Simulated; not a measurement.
# Be8Te8, PBE: a self-consistent calculation at fixed positions

Program: an electronic-structure code (development build), plane waves with its own PAW datasets. The cell is a slab in vacuum. It was generated, and needn't be a real material.

## Input

Lengths are in Å, energies in eV and positions fractional. Keys for the starting density, mixing and convergence are left out.

```yaml
crystal:
  lattice:
    - [4.055869, 0.0, 0.0]
    - [0.10534, -3.987503, 0.0]
    - [0.0, 0.0, 34.516591]
  atoms:
    - { symbol: Be, position: [0.124612, 0.907887, 0.019233] }
    - { symbol: Be, position: [0.609257, 0.360705, 0.102211] }
    - { symbol: Be, position: [0.179991, 0.808485, 0.175162] }
    - { symbol: Be, position: [0.728992, 0.340251, 0.259667] }
    - { symbol: Be, position: [0.284334, 0.785728, 0.341158] }
    - { symbol: Be, position: [0.785638, 0.371912, 0.421432] }
    - { symbol: Be, position: [0.284376, 0.813615, 0.506524] }
    - { symbol: Be, position: [0.753618, 0.306361, 0.580923] }
    - { symbol: Te, position: [0.646957, 0.868019, 0.059981] }
    - { symbol: Te, position: [0.136027, 0.342274, 0.142242] }
    - { symbol: Te, position: [0.636619, 0.765429, 0.217065] }
    - { symbol: Te, position: [0.180085, 0.303438, 0.303575] }
    - { symbol: Te, position: [0.75365, 0.780372, 0.371871] }
    - { symbol: Te, position: [0.238739, 0.309401, 0.451602] }
    - { symbol: Te, position: [0.758629, 0.797853, 0.535328] }
    - { symbol: Te, position: [0.324407, 0.298268, 0.620889] }
kpoints:
  mp_grid: { grid: [5, 5, 1], shift: [0.0, 0.0, 0.0] }
magnetization:
  spin_polarized: false
scf:
  occupations: { method: fermi_dirac }
  lower_state_search: "off"
hamiltonian:
  pseudopotentials: { kind: paw }
  xc: pbe
basis:
  ecutwfc: 420
```

## Result

- Free energy: -56580.8465 eV per cell, -3536.3029 eV per atom (its zero depends on the PAW datasets)
- Energy extrapolated to zero smearing: -56580.7445 eV per cell
- Valence electrons: 144
- k-points at the start of the run: 13
- Spin: not polarised

Electrons near each atom are the smooth valence density's integral over a sphere (radii in Å: Be 1.31, Te 1.40). The spheres may overlap, only waves up to 11 Å⁻¹ are summed, and the values aren't ionic charges.

| Atom | Electrons |
|---|---|
| Be 1 | 1.40 |
| Be 2 | 1.86 |
| Be 3 | 2.12 |
| Be 4 | 1.82 |
| Be 5 | 2.21 |
| Be 6 | 2.08 |
| Be 7 | 1.92 |
| Be 8 | 1.87 |
| Te 9 | 14.23 |
| Te 10 | 14.36 |
| Te 11 | 14.28 |
| Te 12 | 14.27 |
| Te 13 | 14.35 |
| Te 14 | 14.29 |
| Te 15 | 14.33 |
| Te 16 | 14.08 |

Long-wave Fourier components of the smooth valence density, as its integral over the cell times exp(-iG·r), in electrons:

| h k l | d, Å | Re | Im |
|---|---|---|---|
| 0 0 1 | 34.517 | -32.7 | -57.3 |
| 0 0 2 | 17.258 | 11.2 | -22.4 |
| 0 0 3 | 11.505 | -3.76 | -1.52 |
| 0 0 4 | 8.629 | -13.9 | -14.3 |
| 0 0 5 | 6.903 | 4.43 | -4.01 |
| 0 0 6 | 5.753 | 0.21 | -0.92 |
| 0 0 7 | 4.931 | -11.7 | -14.6 |
| 0 0 8 | 4.315 | -3.51 | -3.57 |
| 1 0 0 | 4.054 | -5.64 | 0.08 |
| 1 0 1 | 4.027 | 2.00 | 2.54 |
| 1 0 -1 | 4.027 | -6.77 | 11.1 |
| 0 1 0 | 3.987 | -3.75 | 0.10 |
| 0 1 1 | 3.961 | 14.4 | 10.8 |
| 0 1 -1 | 3.961 | 0.04 | 4.67 |

This state isn't known to be the ground state.
